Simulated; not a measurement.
# Nd2Yb2Se6, a composed functional +U: a self-consistent calculation at fixed positions

Program: an electronic-structure code (development build), plane waves with its own PAW datasets. The cell is a known structure type with other elements put in, at an estimated volume. It was generated, and needn't be a real material.

## Input

Lengths are in Å, energies in eV and positions fractional. Keys for the starting density, mixing and convergence are left out.

```yaml
crystal:
  lattice:
    - [3.98608244, 0.0, 0.0]
    - [1.99304122, -6.48688772, 0.0]
    - [0.0, 0.0, -9.83727835]
  atoms:
    - { symbol: Nd, position: [0.74841, 0.50318, 0.75] }
    - { symbol: Nd, position: [0.25159, 0.49682, 0.25] }
    - { symbol: Yb, position: [0.0, 0.0, 0.0] }
    - { symbol: Yb, position: [0.0, 0.0, 0.5] }
    - { symbol: Se, position: [0.35586, 0.28828, 0.93729] }
    - { symbol: Se, position: [0.64414, 0.71172, 0.43729] }
    - { symbol: Se, position: [0.64414, 0.71172, 0.06271] }
    - { symbol: Se, position: [0.35586, 0.28828, 0.56271] }
    - { symbol: Se, position: [0.08739, 0.82522, 0.75] }
    - { symbol: Se, position: [0.91261, 0.17478, 0.25] }
kpoints:
  mp_grid: { grid: [5, 3, 2], shift: [0.5, 0.0, 0.0] }
magnetization:
  spin_polarized: false
scf:
  occupations: { method: cold, width: 0.0115 }
hamiltonian:
  pseudopotentials: { kind: paw }
  xc: { exchange: b88, correlation: none }
  hubbard:
    projectors: all-electron-ortho-atomic
    sites: [{ species: Yb, l: f, u_eff: 5.52 }]
basis:
  ecutwfc: 420
```

## Result

- Free energy: -74583.3776 eV per cell, -7458.3378 eV per atom (its zero depends on the PAW datasets)
- Energy extrapolated to zero smearing: -74583.3773 eV per cell
- Valence electrons: 172
- k-points at the start of the run: 16
- Spin: not polarised

Electrons near each atom are the smooth valence density's integral over a sphere (radii in Å: Nd 1.40, Yb 1.40, Se 1.40). The spheres may overlap, only waves up to 11 Å⁻¹ are summed, and the values aren't ionic charges.

| Atom | Electrons |
|---|---|
| Nd 1 | 11.42 |
| Nd 2 | 11.42 |
| Yb 3 | 22.22 |
| Yb 4 | 22.22 |
| Se 5 | 15.11 |
| Se 6 | 15.11 |
| Se 7 | 15.11 |
| Se 8 | 15.11 |
| Se 9 | 15.18 |
| Se 10 | 15.18 |

Eigenvalues of the Hubbard occupation matrices (for one spin):

- Yb 3 4f: 0.96 0.98 0.98 0.99 0.99 0.99 1.00
- Yb 4 4f: 0.96 0.98 0.98 0.99 0.99 0.99 1.00

Long-wave Fourier components of the smooth valence density, as its integral over the cell times exp(-iG·r), in electrons:

| h k l | d, Å | Re | Im |
|---|---|---|---|
| 0 1 0 | 6.487 | 19.9 | 0.00 |
| 0 1 1 | 5.415 | -4.54 | 0.00 |
| 0 1 -1 | 5.415 | 4.54 | 0.00 |
| 0 0 2 | 4.919 | 31.8 | 0.00 |
| 0 1 2 | 3.919 | 34.7 | 0.00 |
| 0 1 -2 | 3.919 | 34.7 | 0.00 |
| 1 0 0 | 3.810 | 27.4 | 0.00 |
| 1 1 0 | 3.810 | 27.4 | 0.00 |
| 1 0 1 | 3.553 | 11.7 | 0.00 |
| 1 0 -1 | 3.553 | -11.7 | 0.00 |
| 1 1 1 | 3.553 | -11.7 | 0.00 |
| 1 1 -1 | 3.553 | 11.7 | 0.00 |
| 0 2 0 | 3.243 | -5.44 | 0.00 |
| 0 2 1 | 3.080 | -25.4 | 0.00 |

This state isn't known to be the ground state.
